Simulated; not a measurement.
# NaBa2SbO6, PBE with spin-orbit coupling: a self-consistent calculation at fixed positions

Program: an electronic-structure code (development build), plane waves with its own PAW datasets. The cell is a known structure type with other elements put in, at an estimated volume. It was generated, and needn't be a real material.

## Input

Lengths are in Å, energies in eV and positions fractional. Keys for the starting density, mixing and convergence are left out.

```yaml
crystal:
  lattice:
    - [0.0, 4.30957, 4.30957]
    - [4.30957, 0.0, 4.30957]
    - [4.30957, 4.30957, 0.0]
  atoms:
    - { symbol: Na, position: [0.5, 0.5, 0.5] }
    - { symbol: Ba, position: [0.25, 0.25, 0.25] }
    - { symbol: Ba, position: [0.75, 0.75, 0.75] }
    - { symbol: Sb, position: [0.0, 0.0, 0.0] }
    - { symbol: O, position: [0.776, 0.224, 0.224] }
    - { symbol: O, position: [0.224, 0.776, 0.224] }
    - { symbol: O, position: [0.224, 0.776, 0.776] }
    - { symbol: O, position: [0.776, 0.224, 0.776] }
    - { symbol: O, position: [0.224, 0.224, 0.776] }
    - { symbol: O, position: [0.776, 0.776, 0.224] }
kpoints:
  mp_grid: { grid: [4, 4, 4], shift: [0.0, 0.0, 0.0] }
magnetization:
  noncollinear: true
  spin_orbit: true
scf:
  occupations: { method: fermi_dirac }
hamiltonian:
  pseudopotentials: { kind: paw_fr }
  xc: pbe
basis:
  ecutwfc: 420
```

## Result

- Free energy: -23289.6309 eV per cell, -2328.9631 eV per atom (its zero depends on the PAW datasets)
- Energy extrapolated to zero smearing: -23289.4770 eV per cell
- Valence electrons: 80
- k-points at the start of the run: 8
- Spin: spinor wavefunctions, with every site's spin moment under 0.01 μB

Electrons near each atom are the smooth valence density's integral over a sphere (radii in Å: Na 1.40, Ba 1.40, Sb 1.40, O 0.95). The spheres may overlap, only waves up to 11 Å⁻¹ are summed, and the values aren't ionic charges.

| Atom | Electrons |
|---|---|
| Na 1 | 8.43 |
| Ba 2 | 7.31 |
| Ba 3 | 7.31 |
| Sb 4 | 14.52 |
| O 5 | 5.63 |
| O 6 | 5.63 |
| O 7 | 5.63 |
| O 8 | 5.63 |
| O 9 | 5.63 |
| O 10 | 5.63 |

Long-wave Fourier components of the smooth valence density, as its integral over the cell times exp(-iG·r), in electrons:

| h k l | d, Å | Re | Im |
|---|---|---|---|
| 0 0 1 | 4.976 | 9.29 | 0.00 |
| 0 1 0 | 4.976 | 9.29 | 0.00 |
| 1 0 0 | 4.976 | 9.29 | 0.00 |
| 1 1 1 | 4.976 | 9.29 | 0.00 |
| 0 1 1 | 4.310 | 18.5 | 0.00 |
| 1 0 1 | 4.310 | 18.5 | 0.00 |
| 1 1 0 | 4.310 | 18.5 | 0.00 |
| 0 1 -1 | 3.047 | 14.4 | 0.00 |
| 1 0 -1 | 3.047 | 14.4 | 0.00 |
| 1 1 2 | 3.047 | 14.4 | 0.00 |
| 1 2 1 | 3.047 | 14.4 | 0.00 |
| 1 -1 0 | 3.047 | 14.4 | 0.00 |
| 2 1 1 | 3.047 | 14.4 | 0.00 |
| 0 1 2 | 2.599 | 0.33 | 0.00 |

A later search on this cell and these settings reached a state 6.9 meV per atom lower, so the state above isn't the ground state.
